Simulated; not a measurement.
# I6Li2Dy2, r2SCAN: a self-consistent calculation at fixed positions

Program: an electronic-structure code (development build), plane waves with its own PAW datasets. The cell is a known structure type with other elements put in, at an estimated volume. It was generated, and needn't be a real material.

## Input

Lengths are in Å, energies in eV and positions fractional. Keys for the starting density, mixing and convergence are left out.

```yaml
crystal:
  lattice:
    - [5.24776849, 0.0, 0.0]
    - [0.0, 5.24776849, 0.0]
    - [0.0, 0.0, 10.49553698]
  atoms:
    - { symbol: I, position: [0.5, 0.0, 0.0] }
    - { symbol: I, position: [0.5, 0.0, 0.5] }
    - { symbol: I, position: [0.0, 0.5, 0.0] }
    - { symbol: I, position: [0.0, 0.5, 0.5] }
    - { symbol: I, position: [0.0, 0.0, 0.25] }
    - { symbol: I, position: [0.0, 0.0, 0.75] }
    - { symbol: Li, position: [0.0, 0.0, 0.0] }
    - { symbol: Li, position: [0.0, 0.0, 0.5] }
    - { symbol: Dy, position: [0.5, 0.5, 0.25] }
    - { symbol: Dy, position: [0.5, 0.5, 0.75] }
  symmetry: { detect: false, time_reversal: true }
kpoints:
  mp_grid: { grid: [4, 4, 2], shift: [0.5, 0.5, 0.5] }
magnetization:
  spin_polarized: true
scf:
  occupations: { method: fermi_dirac }
  lower_state_search: "off"
hamiltonian:
  pseudopotentials: { kind: paw }
  xc: r2scan
basis:
  ecutwfc: 500
```

## Result

- Free energy: -66825.6660 eV per cell, -6682.5666 eV per atom (its zero depends on the PAW datasets)
- Energy extrapolated to zero smearing: -66825.5959 eV per cell
- Valence electrons: 148
- k-points at the start of the run: 16
- Spin: collinear
- Total spin moment of the cell: about 8.4 μB

Electrons near each atom are the smooth valence density's integral over a sphere (radii in Å: I 1.40, Li 1.40, Dy 1.40). The spheres may overlap, only waves up to 11 Å⁻¹ are summed, and the values aren't ionic charges. The spin moments are the program's own, from other spheres that don't overlap.

| Atom | Electrons | Spin moment, μB |
|---|---|---|
| I 1 | 15.21 | -0.01 |
| I 2 | 15.21 | -0.01 |
| I 3 | 15.21 | -0.01 |
| I 4 | 15.21 | -0.01 |
| I 5 | 15.21 | -0.01 |
| I 6 | 15.21 | -0.01 |
| Li 7 | 3.11 | 0.00 |
| Li 8 | 3.11 | 0.00 |
| Dy 9 | 17.64 | 4.19 |
| Dy 10 | 17.64 | 4.19 |

Long-wave Fourier components of the smooth valence density, as its integral over the cell times exp(-iG·r), in electrons:

| h k l | d, Å | Re | Im |
|---|---|---|---|
| 0 0 2 | 5.248 | 0.15 | 0.00 |
| 0 1 0 | 5.248 | 0.15 | 0.00 |
| 1 0 0 | 5.248 | 0.15 | 0.00 |
| 0 1 2 | 3.711 | 8.96 | 0.00 |
| 0 1 -2 | 3.711 | 8.96 | 0.00 |
| 1 0 2 | 3.711 | 8.96 | 0.00 |
| 1 0 -2 | 3.711 | 8.96 | 0.00 |
| 1 1 0 | 3.711 | 8.96 | 0.00 |
| 1 -1 0 | 3.711 | 8.96 | 0.00 |
| 1 1 2 | 3.030 | -83.3 | 0.00 |
| 1 1 -2 | 3.030 | -83.3 | 0.00 |
| 1 -1 2 | 3.030 | -83.3 | 0.00 |
| 1 -1 -2 | 3.030 | -83.3 | 0.00 |
| 0 0 4 | 2.624 | 80.0 | 0.00 |

This state isn't known to be the ground state. An open f shell has many self-consistent states, and a run often ends in a higher one.
